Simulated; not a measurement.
# B3N6NaSr4, r2SCAN: a self-consistent calculation at fixed positions

Program: an electronic-structure code (development build), plane waves with its own PAW datasets. The cell is strained, with displaced atoms. It was generated, and needn't be a real material.

## Input

Lengths are in Å, energies in eV and positions fractional. Keys for the starting density, mixing and convergence are left out.

```yaml
crystal:
  lattice:
    - [-3.693605, 3.832682, 3.784055]
    - [3.738959, -3.747418, 3.744145]
    - [3.732328, 3.786141, -3.698791]
  atoms:
    - { symbol: B, position: [0.980514, 0.485842, 0.504784] }
    - { symbol: B, position: [0.499429, 0.000167, 0.500097] }
    - { symbol: B, position: [0.497066, 0.510248, 0.996877] }
    - { symbol: "N", position: [0.007855, 0.32508, 0.333794] }
    - { symbol: "N", position: [0.325536, 0.004083, 0.329047] }
    - { symbol: "N", position: [0.001627, 0.674854, 0.670027] }
    - { symbol: "N", position: [0.676574, 0.996268, 0.681045] }
    - { symbol: "N", position: [0.327505, 0.325998, 0.011575] }
    - { symbol: "N", position: [0.663097, 0.669411, 0.980067] }
    - { symbol: Na, position: [0.993235, 0.991908, 0.990985] }
    - { symbol: Sr, position: [0.498529, 0.498939, 0.501282] }
    - { symbol: Sr, position: [0.483404, 0.995838, 0.000356] }
    - { symbol: Sr, position: [0.999072, 0.997017, 0.485378] }
    - { symbol: Sr, position: [0.001472, 0.505952, 0.000632] }
kpoints:
  mp_grid: { grid: [4, 4, 4], shift: [0.5, 0.0, 0.0] }
magnetization:
  spin_polarized: false
scf:
  occupations: { method: fermi_dirac }
  lower_state_search: "off"
hamiltonian:
  pseudopotentials: { kind: paw }
  xc: r2scan
basis:
  ecutwfc: 500
```

## Result

- Free energy: -18504.5387 eV per cell, -1321.7528 eV per atom (its zero depends on the PAW datasets)
- Energy extrapolated to zero smearing: -18504.5387 eV per cell
- Valence electrons: 88
- k-points at the start of the run: 32
- Spin: not polarised

Electrons near each atom are the smooth valence density's integral over a sphere (radii in Å: B 1.15, N 1.02, Na 1.40, Sr 1.40). The spheres may overlap, only waves up to 11 Å⁻¹ are summed, and the values aren't ionic charges.

| Atom | Electrons |
|---|---|
| B 1 | 4.73 |
| B 2 | 4.34 |
| B 3 | 4.46 |
| N 4 | 5.10 |
| N 5 | 5.15 |
| N 6 | 5.23 |
| N 7 | 5.05 |
| N 8 | 5.05 |
| N 9 | 5.19 |
| Na 10 | 8.52 |
| Sr 11 | 8.08 |
| Sr 12 | 8.06 |
| Sr 13 | 8.06 |
| Sr 14 | 8.05 |

Long-wave Fourier components of the smooth valence density, as its integral over the cell times exp(-iG·r), in electrons:

| h k l | d, Å | Re | Im |
|---|---|---|---|
| 1 0 0 | 5.415 | 6.33 | -0.69 |
| 0 0 1 | 5.361 | 6.31 | 0.34 |
| 0 1 0 | 5.334 | 6.47 | 0.80 |
| 1 -1 0 | 5.307 | 7.09 | -0.49 |
| 0 1 -1 | 5.295 | 7.66 | 1.51 |
| 1 0 -1 | 5.271 | 7.00 | -0.19 |
| 1 -1 1 | 3.808 | 0.31 | -0.30 |
| 1 1 -1 | 3.763 | 0.43 | 0.28 |
| 1 -1 -1 | 3.735 | 0.80 | -0.15 |
| 1 0 1 | 3.134 | -7.11 | -0.37 |
| 1 1 0 | 3.116 | -5.48 | 0.05 |
| 2 -1 0 | 3.100 | -6.08 | 0.71 |
| 0 1 1 | 3.098 | -6.23 | 0.59 |
| 2 0 -1 | 3.080 | -5.70 | 0.94 |

This state isn't known to be the ground state.
